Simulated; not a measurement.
# CaGaHSi, PBE: a self-consistent calculation at fixed positions

Program: an electronic-structure code (development build), plane waves with its own PAW datasets. The cell is a known structure type with other elements put in, at an estimated volume. It was generated, and needn't be a real material.

## Input

Lengths are in Å, energies in eV and positions fractional. Keys for the starting density, mixing and convergence are left out.

```yaml
crystal:
  lattice:
    - [2.060994, 3.569745, 0.0]
    - [-2.060994, 3.569745, 0.0]
    - [0.0, 0.0, 4.923532]
  atoms:
    - { symbol: Ca, position: [0.0, 0.0, 0.0] }
    - { symbol: Ga, position: [0.6667, 0.6666, 0.5494] }
    - { symbol: H, position: [0.6667, 0.6666, 0.9031] }
    - { symbol: Si, position: [0.3333, 0.3334, 0.4444] }
kpoints:
  mp_grid: { grid: [5, 5, 4], shift: [0.0, 0.0, 0.0] }
magnetization:
  spin_polarized: false
scf:
  occupations: { method: fermi_dirac }
  lower_state_search: "off"
hamiltonian:
  pseudopotentials: { kind: paw }
  xc: pbe
basis:
  ecutwfc: 420
```

## Result

- Free energy: -6252.9839 eV per cell, -1563.2460 eV per atom (its zero depends on the PAW datasets)
- Energy extrapolated to zero smearing: -6252.9818 eV per cell
- Valence electrons: 28
- k-points at the start of the run: 33
- Spin: not polarised

Electrons near each atom are the smooth valence density's integral over a sphere (radii in Å: Ca 1.40, Ga 1.40, H 0.66, Si 1.40). The spheres may overlap, only waves up to 11 Å⁻¹ are summed, and the values aren't ionic charges.

| Atom | Electrons |
|---|---|
| Ca 1 | 8.41 |
| Ga 2 | 12.28 |
| H 3 | 0.67 |
| Si 4 | 3.37 |

Long-wave Fourier components of the smooth valence density, as its integral over the cell times exp(-iG·r), in electrons:

| h k l | d, Å | Re | Im |
|---|---|---|---|
| 0 0 1 | 4.923 | -4.62 | 3.00 |
| 0 1 0 | 3.570 | 0.11 | 7.78 |
| 1 0 0 | 3.570 | 0.11 | 7.78 |
| 1 1 0 | 3.570 | 0.11 | -7.78 |
| 0 1 1 | 2.890 | 6.80 | -7.44 |
| 0 1 -1 | 2.890 | 12.8 | -4.68 |
| 1 0 1 | 2.890 | 6.80 | -7.44 |
| 1 0 -1 | 2.890 | 12.8 | -4.68 |
| 1 1 1 | 2.890 | 12.8 | 4.68 |
| 1 1 -1 | 2.890 | 6.80 | 7.44 |
| 0 0 2 | 2.462 | 11.8 | -3.85 |
| 1 2 0 | 2.061 | 11.3 | 0.00 |
| 1 -1 0 | 2.061 | 11.3 | 0.00 |
| 2 1 0 | 2.061 | 11.3 | 0.00 |

This state isn't known to be the ground state.
